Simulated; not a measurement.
# CdSi2Te4, r2SCAN: a self-consistent calculation at fixed positions

Program: an electronic-structure code (development build), plane waves with its own PAW datasets. The cell is a known structure type with other elements put in, then strained and with its atoms displaced. It was generated, and needn't be a real material.

## Input

Lengths are in Å, energies in eV and positions fractional. Keys for the starting density, mixing and convergence are left out.

```yaml
crystal:
  lattice:
    - [0.03901, 5.910064, -0.023468]
    - [6.046704, 0.03901, 0.136854]
    - [2.910226, 2.997281, -6.153969]
  atoms:
    - { symbol: Cd, position: [0.951481, 0.962035, 0.006823] }
    - { symbol: Si, position: [0.748136, 0.233604, 0.476609] }
    - { symbol: Si, position: [0.45786, 0.519928, 0.975973] }
    - { symbol: Te, position: [0.36942, 0.404237, 0.749593] }
    - { symbol: Te, position: [0.609777, 0.129115, 0.260578] }
    - { symbol: Te, position: [0.931868, 0.871082, 0.683927] }
    - { symbol: Te, position: [0.165615, 0.615286, 0.25509] }
kpoints:
  mp_grid: { grid: [4, 3, 3], shift: [0.5, 0.5, 0.5] }
magnetization:
  spin_polarized: false
scf:
  occupations: { method: methfessel_paxton, width: 0.0121 }
  lower_state_search: "off"
hamiltonian:
  pseudopotentials: { kind: paw }
  xc: r2scan
basis:
  ecutwfc: 500
```

## Result

- Free energy: -37523.8811 eV per cell, -5360.5544 eV per atom (its zero depends on the PAW datasets)
- Energy extrapolated to zero smearing: -37523.8811 eV per cell
- Valence electrons: 92
- k-points at the start of the run: 18
- Spin: not polarised

Electrons near each atom are the smooth valence density's integral over a sphere (radii in Å: Cd 1.40, Si 1.40, Te 1.40). The spheres may overlap, only waves up to 11 Å⁻¹ are summed, and the values aren't ionic charges.

| Atom | Electrons |
|---|---|
| Cd 1 | 18.76 |
| Si 2 | 3.23 |
| Si 3 | 3.42 |
| Te 4 | 14.24 |
| Te 5 | 14.26 |
| Te 6 | 14.10 |
| Te 7 | 14.19 |

Long-wave Fourier components of the smooth valence density, as its integral over the cell times exp(-iG·r), in electrons:

| h k l | d, Å | Re | Im |
|---|---|---|---|
| 0 0 1 | 6.206 | 10.9 | -1.85 |
| 0 1 0 | 5.529 | 11.9 | 3.10 |
| 1 0 1 | 5.352 | 12.0 | 3.98 |
| 0 1 1 | 5.341 | 7.68 | 0.53 |
| 1 0 0 | 5.319 | 13.5 | -0.06 |
| 1 1 1 | 4.253 | 13.8 | 5.94 |
| 1 -1 0 | 4.197 | 15.3 | 2.47 |
| 1 1 0 | 3.550 | 22.1 | 49.9 |
| 1 -1 1 | 3.537 | 18.0 | 43.1 |
| 0 1 -1 | 3.486 | 11.3 | 4.49 |
| 1 1 2 | 3.468 | 15.9 | -32.9 |
| 1 -1 -1 | 3.419 | 11.0 | -36.2 |
| 1 0 2 | 3.402 | 18.8 | 3.03 |
| 1 0 -1 | 3.377 | 7.46 | -2.71 |

This state isn't known to be the ground state.
